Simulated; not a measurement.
# Ca3MnP, HSE06: a self-consistent calculation at fixed positions

Program: an electronic-structure code (development build), plane waves with its own PAW datasets. The cell is a known structure type with other elements put in, at an estimated volume. It was generated, and needn't be a real material.

## Input

Lengths are in Å, energies in eV and positions fractional. Keys for the starting density, mixing and convergence are left out.

```yaml
crystal:
  lattice:
    - [4.799843, 0.0, 0.0]
    - [0.0, 4.799843, 0.0]
    - [0.0, 0.0, 4.799843]
  atoms:
    - { symbol: Ca, position: [0.0, 0.5, 0.5] }
    - { symbol: Ca, position: [0.5, 0.0, 0.5] }
    - { symbol: Ca, position: [0.5, 0.5, 0.0] }
    - { symbol: Mn, position: [0.5, 0.5, 0.5] }
    - { symbol: P, position: [0.0, 0.0, 0.0] }
kpoints:
  mp_grid: { grid: [2, 2, 2], shift: [0, 0, 0] }
magnetization:
  spin_polarized: false
scf:
  occupations: { method: gaussian, width: 0.158 }
hamiltonian:
  pseudopotentials: { kind: paw }
  xc: hse06
basis:
  ecutwfc: 420
```

## Result

The hybrid ran on the mesh above. Its free energy and density were then corrected to a 4×4×4 mesh, by adding the change that a PBE run showed between the two meshes.

- Free energy: -10101.3551 eV per cell, -2020.2710 eV per atom (its zero depends on the PAW datasets)
- Valence electrons: 50
- k-points at the start of the run: 4
- Spin: not polarised

Electrons near each atom are the smooth valence density's integral over a sphere (radii in Å: Ca 1.40, Mn 1.40, P 1.39). The spheres may overlap, only waves up to 11 Å⁻¹ are summed, and the values aren't ionic charges.

| Atom | Electrons |
|---|---|
| Ca 1 | 8.78 |
| Ca 2 | 8.78 |
| Ca 3 | 8.78 |
| Mn 4 | 15.15 |
| P 5 | 4.20 |

Long-wave Fourier components of the smooth valence density, as its integral over the cell times exp(-iG·r), in electrons:

| h k l | d, Å | Re | Im |
|---|---|---|---|
| 0 0 1 | 4.800 | -17.1 | 0.00 |
| 0 1 0 | 4.800 | -17.1 | 0.00 |
| 1 0 0 | 4.800 | -17.1 | 0.00 |
| 0 1 1 | 3.394 | 7.55 | 0.00 |
| 0 1 -1 | 3.394 | 7.55 | 0.00 |
| 1 0 1 | 3.394 | 7.55 | 0.00 |
| 1 0 -1 | 3.394 | 7.55 | 0.00 |
| 1 1 0 | 3.394 | 7.55 | 0.00 |
| 1 -1 0 | 3.394 | 7.55 | 0.00 |
| 1 1 1 | 2.771 | 7.14 | 0.00 |
| 1 1 -1 | 2.771 | 7.14 | 0.00 |
| 1 -1 1 | 2.771 | 7.14 | 0.00 |
| 1 -1 -1 | 2.771 | 7.14 | 0.00 |
| 0 0 2 | 2.400 | 23.3 | 0.00 |

This state isn't known to be the ground state.
